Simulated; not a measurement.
# NaBa2ReO6, r2SCAN: a self-consistent calculation at fixed positions

Program: an electronic-structure code (development build), plane waves with its own PAW datasets. The cell matches entry 1530581 of the Crystallography Open Database, at 0.973 times its volume per atom.

## Input

Lengths are in Å, energies in eV and positions fractional. Keys for the starting density, mixing and convergence are left out.

```yaml
crystal:
  lattice:
    - [0.0, 4.101819, 4.101819]
    - [4.101819, 0.0, 4.101819]
    - [4.101819, 4.101819, 0.0]
  atoms:
    - { symbol: Na, position: [0.5, 0.5, 0.5] }
    - { symbol: Ba, position: [0.25, 0.25, 0.25] }
    - { symbol: Ba, position: [0.75, 0.75, 0.75] }
    - { symbol: Re, position: [0.0, 0.0, 0.0] }
    - { symbol: O, position: [0.776, 0.224, 0.224] }
    - { symbol: O, position: [0.224, 0.776, 0.224] }
    - { symbol: O, position: [0.224, 0.776, 0.776] }
    - { symbol: O, position: [0.776, 0.224, 0.776] }
    - { symbol: O, position: [0.224, 0.224, 0.776] }
    - { symbol: O, position: [0.776, 0.776, 0.224] }
kpoints:
  mp_grid: { grid: [4, 4, 4], shift: [0.0, 0.0, 0.0] }
magnetization:
  spin_polarized: false
scf:
  occupations: { method: fermi_dirac }
  lower_state_search: "off"
hamiltonian:
  pseudopotentials: { kind: paw }
  xc: r2scan
basis:
  ecutwfc: 500
```

## Result

- Free energy: -27719.5340 eV per cell, -2771.9534 eV per atom (its zero depends on the PAW datasets)
- Energy extrapolated to zero smearing: -27719.5340 eV per cell
- Valence electrons: 80
- k-points at the start of the run: 8
- Spin: not polarised

Electrons near each atom are the smooth valence density's integral over a sphere (radii in Å: Na 1.40, Ba 1.40, Re 1.40, O 0.95). The spheres may overlap, only waves up to 11 Å⁻¹ are summed, and the values aren't ionic charges.

| Atom | Electrons |
|---|---|
| Na 1 | 8.67 |
| Ba 2 | 7.35 |
| Ba 3 | 7.35 |
| Re 4 | 15.58 |
| O 5 | 5.81 |
| O 6 | 5.81 |
| O 7 | 5.81 |
| O 8 | 5.81 |
| O 9 | 5.81 |
| O 10 | 5.81 |

Long-wave Fourier components of the smooth valence density, as its integral over the cell times exp(-iG·r), in electrons:

| h k l | d, Å | Re | Im |
|---|---|---|---|
| 0 0 1 | 4.736 | 8.67 | 0.00 |
| 0 1 0 | 4.736 | 8.67 | 0.00 |
| 1 0 0 | 4.736 | 8.67 | 0.00 |
| 1 1 1 | 4.736 | 8.67 | 0.00 |
| 0 1 1 | 4.102 | 18.1 | 0.00 |
| 1 0 1 | 4.102 | 18.1 | 0.00 |
| 1 1 0 | 4.102 | 18.1 | 0.00 |
| 0 1 -1 | 2.900 | 12.7 | 0.00 |
| 1 0 -1 | 2.900 | 12.7 | 0.00 |
| 1 1 2 | 2.900 | 12.7 | 0.00 |
| 1 2 1 | 2.900 | 12.7 | 0.00 |
| 1 -1 0 | 2.900 | 12.7 | 0.00 |
| 2 1 1 | 2.900 | 12.7 | 0.00 |
| 0 1 2 | 2.474 | -0.95 | 0.00 |

This state isn't known to be the ground state.
